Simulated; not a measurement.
# Ba2CaOsO6, PBE: a self-consistent calculation at fixed positions

Program: an electronic-structure code (development build), plane waves with its own PAW datasets. The cell is disordered. It was generated, and needn't be a real material.

## Input

Lengths are in Å, energies in eV and positions fractional. Keys for the starting density, mixing and convergence are left out.

```yaml
crystal:
  lattice:
    - [5.645341, 0.354094, -1.378247]
    - [0.523706, 5.169689, -0.181819]
    - [-0.528505, -0.176341, 5.881249]
  atoms:
    - { symbol: Ba, position: [0.249998, 0.43903, 0.150091] }
    - { symbol: Ba, position: [0.274766, 0.97237, 0.575651] }
    - { symbol: Ca, position: [0.874668, 0.952624, 0.867124] }
    - { symbol: Os, position: [0.851047, 0.421623, 0.614587] }
    - { symbol: O, position: [0.689047, 0.238857, 0.120268] }
    - { symbol: O, position: [0.329536, 0.467105, 0.627155] }
    - { symbol: O, position: [0.614299, 0.369482, 0.832845] }
    - { symbol: O, position: [0.545718, 0.677917, 0.948956] }
    - { symbol: O, position: [0.830952, 0.804764, 0.458521] }
    - { symbol: O, position: [0.322218, 0.932668, 0.037596] }
kpoints:
  mp_grid: { grid: [4, 4, 3], shift: [0.5, 0.5, 0.5] }
magnetization:
  spin_polarized: false
scf:
  occupations: { method: gaussian, width: 0.1808 }
  lower_state_search: "off"
hamiltonian:
  pseudopotentials: { kind: paw }
  xc: pbe
basis:
  ecutwfc: 420
```

## Result

- Free energy: -28494.0600 eV per cell, -2849.4060 eV per atom (its zero depends on the PAW datasets)
- Energy extrapolated to zero smearing: -28493.9924 eV per cell
- Valence electrons: 82
- k-points at the start of the run: 24
- Spin: not polarised

Electrons near each atom are the smooth valence density's integral over a sphere (radii in Å: Ba 1.40, Ca 1.40, Os 1.40, O 0.95). The spheres may overlap, only waves up to 11 Å⁻¹ are summed, and the values aren't ionic charges.

| Atom | Electrons |
|---|---|
| Ba 1 | 7.41 |
| Ba 2 | 7.46 |
| Ca 3 | 8.61 |
| Os 4 | 14.44 |
| O 5 | 5.41 |
| O 6 | 5.49 |
| O 7 | 5.44 |
| O 8 | 5.38 |
| O 9 | 5.43 |
| O 10 | 5.49 |

Long-wave Fourier components of the smooth valence density, as its integral over the cell times exp(-iG·r), in electrons:

| h k l | d, Å | Re | Im |
|---|---|---|---|
| 0 0 1 | 5.587 | 1.44 | 16.2 |
| 1 0 0 | 5.444 | -1.37 | 7.88 |
| 0 1 0 | 5.126 | -7.59 | -3.29 |
| 1 0 -1 | 4.719 | -3.34 | -4.38 |
| 1 1 0 | 4.050 | 7.90 | -4.35 |
| 0 1 -1 | 3.817 | 6.61 | 4.94 |
| 1 1 -1 | 3.761 | 2.74 | -1.66 |
| 0 1 1 | 3.738 | 8.19 | -4.26 |
| 1 -1 0 | 3.479 | -0.58 | -4.19 |
| 1 0 1 | 3.397 | -17.8 | 1.10 |
| 1 -1 -1 | 3.240 | -1.90 | 3.47 |
| 1 1 1 | 2.945 | 14.5 | 6.64 |
| 1 0 -2 | 2.885 | 7.35 | -0.46 |
| 2 0 -1 | 2.825 | 13.6 | -15.2 |

This state isn't known to be the ground state.
